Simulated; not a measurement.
# H8Ru2Ni4, LDA: a self-consistent calculation at fixed positions

Program: an electronic-structure code (development build), plane waves with its own PAW datasets. The cell is a slab in vacuum. It was generated, and needn't be a real material.

## Input

Lengths are in Å, energies in eV and positions fractional. Keys for the starting density, mixing and convergence are left out.

```yaml
crystal:
  lattice:
    - [5.098937, 0.0, 0.0]
    - [-0.827203, 4.905736, 0.0]
    - [0.0, 0.0, 20.64904215]
  atoms:
    - { symbol: H, position: [0.274474, 0.672532, 0.58396707] }
    - { symbol: H, position: [0.702243, 0.245999, 0.47996291] }
    - { symbol: H, position: [0.692671, 0.252157, 0.58835863] }
    - { symbol: H, position: [0.301356, 0.71657, 0.47510154] }
    - { symbol: Ru, position: [0.131225, 0.875529, 0.4160316] }
    - { symbol: Ru, position: [0.876767, 0.126901, 0.53217446] }
    - { symbol: H, position: [0.855742, 0.650156, 0.41705085] }
    - { symbol: H, position: [0.123538, 0.304556, 0.52817842] }
    - { symbol: H, position: [0.643863, 0.844555, 0.52631793] }
    - { symbol: H, position: [0.363158, 0.133376, 0.41680658] }
    - { symbol: Ni, position: [0.658572, 0.894931, 0.41164137] }
    - { symbol: Ni, position: [0.326886, 0.023402, 0.53246759] }
    - { symbol: Ni, position: [0.927334, 0.621749, 0.52500086] }
    - { symbol: Ni, position: [0.051125, 0.332403, 0.41331514] }
kpoints:
  mp_grid: { grid: [4, 4, 1], shift: [0.5, 0.0, 0.0] }
magnetization:
  spin_polarized: false
scf:
  occupations: { method: fermi_dirac, width: 0.1008 }
  lower_state_search: "off"
hamiltonian:
  pseudopotentials: { kind: paw }
  xc: lda
efield:
  axis: 3
  dipole_correction: true
basis:
  ecutwfc: 420
```

## Result

- Free energy: -34723.4984 eV per cell, -2480.2499 eV per atom (its zero depends on the PAW datasets)
- Energy extrapolated to zero smearing: -34723.2523 eV per cell
- Valence electrons: 112
- k-points at the start of the run: 8
- Spin: not polarised

Electrons near each atom are the smooth valence density's integral over a sphere (radii in Å: H 0.66, Ru 1.40, Ni 1.38). The spheres may overlap, only waves up to 11 Å⁻¹ are summed, and the values aren't ionic charges.

| Atom | Electrons |
|---|---|
| H 1 | 0.46 |
| H 2 | 0.68 |
| H 3 | 0.62 |
| H 4 | 0.60 |
| Ru 5 | 15.47 |
| Ru 6 | 15.82 |
| H 7 | 0.71 |
| H 8 | 0.85 |
| H 9 | 0.65 |
| H 10 | 0.69 |
| Ni 11 | 17.44 |
| Ni 12 | 17.51 |
| Ni 13 | 17.50 |
| Ni 14 | 17.41 |

Long-wave Fourier components of the smooth valence density, as its integral over the cell times exp(-iG·r), in electrons:

| h k l | d, Å | Re | Im |
|---|---|---|---|
| 0 0 1 | 20.649 | -102 | -16.9 |
| 0 0 2 | 10.325 | 75.6 | 25.9 |
| 0 0 3 | 6.883 | -41.1 | -22.4 |
| 0 0 4 | 5.162 | 8.52 | 6.67 |
| 1 0 0 | 5.028 | 31.0 | 0.93 |
| 0 1 0 | 4.906 | 27.1 | 4.28 |
| 1 0 1 | 4.885 | -28.9 | -6.13 |
| 1 0 -1 | 4.885 | -28.1 | 4.25 |
| 0 1 1 | 4.773 | -21.2 | -7.82 |
| 0 1 -1 | 4.773 | -27.8 | 0.43 |
| 1 0 2 | 4.520 | 22.5 | 9.07 |
| 1 0 -2 | 4.520 | 21.0 | -7.16 |
| 0 1 2 | 4.431 | 12.2 | 8.32 |
| 0 1 -2 | 4.431 | 23.2 | -3.95 |

This state isn't known to be the ground state.
